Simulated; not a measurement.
# MnGa6Gd2, r2SCAN: a self-consistent calculation at fixed positions

Program: an electronic-structure code (development build), plane waves with its own PAW datasets. The cell is strained, with displaced atoms. It was generated, and needn't be a real material.

## Input

Lengths are in Å, energies in eV and positions fractional. Keys for the starting density, mixing and convergence are left out.

```yaml
crystal:
  lattice:
    - [0.033487, 4.435982, 4.411617]
    - [4.457023, 0.104433, 4.340671]
    - [4.458775, 4.366788, 0.102681]
  atoms:
    - { symbol: Mn, position: [0.506714, 0.499908, 0.498636] }
    - { symbol: Ga, position: [0.789471, 0.227124, 0.213972] }
    - { symbol: Ga, position: [0.222601, 0.785811, 0.215237] }
    - { symbol: Ga, position: [0.217355, 0.775813, 0.782576] }
    - { symbol: Ga, position: [0.77275, 0.229884, 0.776816] }
    - { symbol: Ga, position: [0.208274, 0.233995, 0.783545] }
    - { symbol: Ga, position: [0.773853, 0.790442, 0.221165] }
    - { symbol: Gd, position: [0.248868, 0.251736, 0.248781] }
    - { symbol: Gd, position: [0.740706, 0.761867, 0.741846] }
kpoints:
  mp_grid: { grid: [4, 4, 4], shift: [0.5, 0.5, 0.5] }
magnetization:
  spin_polarized: false
scf:
  occupations: { method: gaussian, width: 0.1134 }
  lower_state_search: standard
hamiltonian:
  pseudopotentials: { kind: paw }
  xc: r2scan
basis:
  ecutwfc: 500
```

## Result

- Free energy: -45326.0692 eV per cell, -5036.2299 eV per atom (its zero depends on the PAW datasets)
- Energy extrapolated to zero smearing: -45326.0424 eV per cell
- Valence electrons: 129
- k-points at the start of the run: 32
- Spin: not polarised

Electrons near each atom are the smooth valence density's integral over a sphere (radii in Å: Mn 1.40, Ga 1.40, Gd 1.40). The spheres may overlap, only waves up to 11 Å⁻¹ are summed, and the values aren't ionic charges.

| Atom | Electrons |
|---|---|
| Mn 1 | 14.69 |
| Ga 2 | 12.18 |
| Ga 3 | 12.16 |
| Ga 4 | 12.11 |
| Ga 5 | 12.18 |
| Ga 6 | 12.18 |
| Ga 7 | 12.17 |
| Gd 8 | 15.92 |
| Gd 9 | 15.92 |

Long-wave Fourier components of the smooth valence density, as its integral over the cell times exp(-iG·r), in electrons:

| h k l | d, Å | Re | Im |
|---|---|---|---|
| 1 1 1 | 5.141 | -1.39 | 0.19 |
| 1 0 0 | 5.089 | -0.69 | 0.73 |
| 0 0 1 | 4.979 | -0.24 | -0.04 |
| 0 1 0 | 4.977 | -0.89 | -0.58 |
| 0 1 1 | 4.441 | 8.25 | -2.05 |
| 1 0 1 | 4.346 | 8.35 | -2.26 |
| 1 1 0 | 4.322 | 8.44 | -1.24 |
| 2 1 1 | 3.128 | 16.1 | -0.88 |
| 1 1 2 | 3.119 | 16.1 | -0.24 |
| 1 2 1 | 3.108 | 15.8 | 0.52 |
| 1 -1 0 | 3.094 | 15.7 | 2.72 |
| 1 0 -1 | 3.087 | 16.9 | -1.34 |
| 0 1 -1 | 3.005 | 15.6 | 0.35 |
| 1 2 2 | 2.687 | -12.0 | -0.07 |

This state isn't known to be the ground state.
